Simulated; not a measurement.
# Li2Ti4O8, PBE +U: a self-consistent calculation at fixed positions

Program: an electronic-structure code (development build), plane waves with its own PAW datasets. The cell is a known structure type with other elements put in, at an estimated volume. It was generated, and needn't be a real material.

## Input

Lengths are in Å, energies in eV and positions fractional. Keys for the starting density, mixing and convergence are left out.

```yaml
crystal:
  lattice:
    - [0.0, 4.18310139, 4.18310139]
    - [4.18310139, 0.0, 4.18310139]
    - [4.18310139, 4.18310139, 0.0]
  atoms:
    - { symbol: Li, position: [0.125, 0.125, 0.125] }
    - { symbol: Li, position: [0.875, 0.875, 0.875] }
    - { symbol: Ti, position: [0.5, 0.5, 0.5] }
    - { symbol: Ti, position: [0.0, 0.5, 0.5] }
    - { symbol: Ti, position: [0.5, 0.5, 0.0] }
    - { symbol: Ti, position: [0.5, 0.0, 0.5] }
    - { symbol: O, position: [0.26339, 0.26339, 0.26339] }
    - { symbol: O, position: [0.29017, 0.73661, 0.73661] }
    - { symbol: O, position: [0.26339, 0.26339, 0.70983] }
    - { symbol: O, position: [0.73661, 0.29017, 0.73661] }
    - { symbol: O, position: [0.70983, 0.26339, 0.26339] }
    - { symbol: O, position: [0.73661, 0.73661, 0.73661] }
    - { symbol: O, position: [0.26339, 0.70983, 0.26339] }
    - { symbol: O, position: [0.73661, 0.73661, 0.29017] }
kpoints:
  mp_grid: { grid: [4, 4, 4], shift: [0.0, 0.0, 0.0] }
magnetization:
  spin_polarized: true
scf:
  occupations: { method: fermi_dirac }
hamiltonian:
  pseudopotentials: { kind: paw }
  xc: pbe
  hubbard: { projectors: atomic, sites: [{ species: Ti, l: d, u_eff: 5.96 }] }
basis:
  ecutwfc: 420
```

## Result

- Free energy: -14941.8251 eV per cell, -1067.2732 eV per atom (its zero depends on the PAW datasets)
- Energy extrapolated to zero smearing: -14941.8240 eV per cell
- Valence electrons: 102
- k-points at the start of the run: 36 (the crystal's symmetry wasn't imposed)
- Spin: collinear
- Total spin moment of the cell: about 0.0 μB

Electrons near each atom are the smooth valence density's integral over a sphere (radii in Å: Li 1.40, Ti 1.40, O 0.95). The spheres may overlap, only waves up to 11 Å⁻¹ are summed, and the values aren't ionic charges. The spin moments are the program's own, from other spheres that don't overlap.

| Atom | Electrons | Spin moment, μB |
|---|---|---|
| Li 1 | 3.36 | 0.00 |
| Li 2 | 3.36 | 0.00 |
| Ti 3 | 11.98 | 0.65 |
| Ti 4 | 11.98 | -0.65 |
| Ti 5 | 11.82 | 0.00 |
| Ti 6 | 11.82 | 0.00 |
| O 7 | 5.81 | 0.00 |
| O 8 | 5.81 | 0.00 |
| O 9 | 5.82 | 0.00 |
| O 10 | 5.82 | 0.00 |
| O 11 | 5.81 | 0.00 |
| O 12 | 5.81 | 0.00 |
| O 13 | 5.82 | 0.00 |
| O 14 | 5.82 | 0.00 |

Long-wave Fourier components of the smooth valence density, as its integral over the cell times exp(-iG·r), in electrons:

| h k l | d, Å | Re | Im |
|---|---|---|---|
| 0 0 1 | 4.830 | -21.1 | 0.00 |
| 0 1 0 | 4.830 | -21.1 | 0.00 |
| 1 0 0 | 4.830 | -20.9 | 0.00 |
| 1 1 1 | 4.830 | 20.9 | 0.00 |
| 0 1 1 | 4.183 | 0.32 | 0.00 |
| 0 1 -1 | 2.958 | 4.90 | 0.00 |
| 1 0 -1 | 2.958 | 4.84 | 0.00 |
| 1 1 2 | 2.958 | -4.84 | 0.00 |
| 1 2 1 | 2.958 | -4.84 | 0.00 |
| 1 -1 0 | 2.958 | 4.84 | 0.00 |
| 2 1 1 | 2.958 | -4.41 | 0.00 |
| 0 1 2 | 2.522 | -13.5 | 0.00 |
| 0 2 1 | 2.522 | -13.5 | 0.00 |
| 1 0 2 | 2.522 | -13.3 | 0.00 |

This state isn't known to be the ground state.
